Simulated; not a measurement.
# KAuSn3, PBE: a self-consistent calculation at fixed positions

Program: an electronic-structure code (development build), plane waves with its own PAW datasets. The cell is a known structure type with other elements put in, then strained and with its atoms displaced. It was generated, and needn't be a real material.

## Input

Lengths are in Å, energies in eV and positions fractional. Keys for the starting density, mixing and convergence are left out.

```yaml
crystal:
  lattice:
    - [-0.049221, 5.022285, 0.024998]
    - [5.086155, -0.049221, -0.021115]
    - [2.541939, 2.458743, -5.646783]
  atoms:
    - { symbol: K, position: [0.01638, 0.971974, 0.993452] }
    - { symbol: Au, position: [0.405402, 0.367014, 0.294437] }
    - { symbol: Sn, position: [0.618693, 0.617098, 0.797516] }
    - { symbol: Sn, position: [0.305177, 0.751519, 0.494657] }
    - { symbol: Sn, position: [0.736725, 0.201279, 0.519368] }
kpoints:
  mp_grid: { grid: [4, 4, 3], shift: [0.5, 0.5, 0.5] }
magnetization:
  spin_polarized: false
scf:
  occupations: { method: fermi_dirac }
  lower_state_search: "off"
hamiltonian:
  pseudopotentials: { kind: paw }
  xc: pbe
basis:
  ecutwfc: 420
```

## Result

- Free energy: -32760.5068 eV per cell, -6552.1014 eV per atom (its zero depends on the PAW datasets)
- Energy extrapolated to zero smearing: -32760.4669 eV per cell
- Valence electrons: 70
- k-points at the start of the run: 24
- Spin: not polarised

Electrons near each atom are the smooth valence density's integral over a sphere (radii in Å: K 1.40, Au 1.40, Sn 1.40). The spheres may overlap, only waves up to 11 Å⁻¹ are summed, and the values aren't ionic charges.

| Atom | Electrons |
|---|---|
| K 1 | 7.84 |
| Au 2 | 17.91 |
| Sn 3 | 12.29 |
| Sn 4 | 12.24 |
| Sn 5 | 12.30 |

Long-wave Fourier components of the smooth valence density, as its integral over the cell times exp(-iG·r), in electrons:

| h k l | d, Å | Re | Im |
|---|---|---|---|
| 0 0 1 | 5.648 | -17.1 | -3.29 |
| 0 1 1 | 4.651 | -12.6 | 8.81 |
| 0 1 0 | 4.623 | -8.39 | -2.46 |
| 1 0 0 | 4.605 | -18.6 | -1.33 |
| 1 0 1 | 4.572 | -4.54 | 8.22 |
| 1 -1 0 | 3.608 | 10.0 | 0.27 |
| 1 1 1 | 3.539 | 9.13 | -6.20 |
| 1 -1 -1 | 3.059 | 22.7 | -1.52 |
| 0 1 2 | 3.038 | 18.3 | -3.51 |
| 1 0 -1 | 3.027 | 22.3 | -1.30 |
| 1 -1 1 | 3.023 | 17.0 | -8.79 |
| 0 1 -1 | 3.014 | 15.3 | 2.16 |
| 1 1 0 | 3.001 | 22.5 | 4.07 |
| 1 0 2 | 2.999 | 17.6 | -7.43 |

This state isn't known to be the ground state.
